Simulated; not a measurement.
# LaO6Ba2Nb, r2SCAN: a self-consistent calculation at fixed positions

Program: an electronic-structure code (development build), plane waves with its own PAW datasets. The cell is a known structure type with other elements put in, then strained and with its atoms displaced. It was generated, and needn't be a real material. It carries a charge of +1 e.

## Input

Lengths are in Å, energies in eV and positions fractional. Keys for the starting density, mixing and convergence are left out.

```yaml
crystal:
  lattice:
    - [-0.001529, 4.196604, 4.237952]
    - [4.139541, 0.111328, 4.125096]
    - [4.286675, 4.230881, -0.035806]
  atoms:
    - { symbol: La, position: [0.003193, 0.994233, 0.99711] }
    - { symbol: O, position: [0.73093, 0.26432, 0.269446] }
    - { symbol: O, position: [0.258856, 0.732424, 0.276458] }
    - { symbol: O, position: [0.269606, 0.737187, 0.728428] }
    - { symbol: O, position: [0.736284, 0.270466, 0.730811] }
    - { symbol: O, position: [0.265313, 0.27027, 0.72842] }
    - { symbol: O, position: [0.729625, 0.735589, 0.267069] }
    - { symbol: Ba, position: [0.245981, 0.265789, 0.251791] }
    - { symbol: Ba, position: [0.744058, 0.74546, 0.757449] }
    - { symbol: Nb, position: [0.490851, 0.505533, 0.508112] }
kpoints:
  mp_grid: { grid: [4, 4, 4], shift: [0.0, 0.5, 0.0] }
magnetization:
  spin_polarized: false
scf:
  occupations: { method: fermi_dirac }
  lower_state_search: "off"
hamiltonian:
  pseudopotentials: { kind: paw }
  xc: r2scan
total_charge: 1
basis:
  ecutwfc: 500
```

## Result

- Free energy: -26195.0717 eV per cell, -2619.5072 eV per atom (its zero depends on the PAW datasets)
- Energy extrapolated to zero smearing: -26194.9722 eV per cell
- Valence electrons: 79
- k-points at the start of the run: 32
- Spin: not polarised

Electrons near each atom are the smooth valence density's integral over a sphere (radii in Å: La 1.40, O 0.95, Ba 1.40, Nb 1.40). The spheres may overlap, only waves up to 11 Å⁻¹ are summed, and the values aren't ionic charges.

| Atom | Electrons |
|---|---|
| La 1 | 8.61 |
| O 2 | 5.70 |
| O 3 | 5.76 |
| O 4 | 5.79 |
| O 5 | 5.75 |
| O 6 | 5.75 |
| O 7 | 5.74 |
| Ba 8 | 7.32 |
| Ba 9 | 7.32 |
| Nb 10 | 12.29 |

Long-wave Fourier components of the smooth valence density, as the integral over the cell of the density times exp(-iG·r), in electrons:

| h k l | d, Å | Re | Im |
|---|---|---|---|
| 0 0 1 | 4.920 | -6.49 | 0.59 |
| 1 0 0 | 4.867 | -5.79 | -0.69 |
| 1 1 1 | 4.866 | -4.88 | 0.48 |
| 0 1 0 | 4.696 | -6.58 | 0.62 |
| 0 1 1 | 4.210 | 14.9 | -0.10 |
| 1 1 0 | 4.197 | 15.0 | 0.37 |
| 1 0 1 | 4.156 | 14.9 | 0.47 |
| 1 0 -1 | 3.027 | 9.02 | 1.40 |
| 1 1 2 | 3.011 | 8.92 | -0.21 |
| 2 1 1 | 2.982 | 8.59 | -0.01 |
| 0 1 -1 | 2.925 | 8.40 | 0.20 |
| 1 2 1 | 2.920 | 8.09 | -0.70 |
| 1 -1 0 | 2.907 | 8.06 | 0.87 |
| 0 1 2 | 2.581 | -1.95 | 1.06 |

This state isn't known to be the ground state.
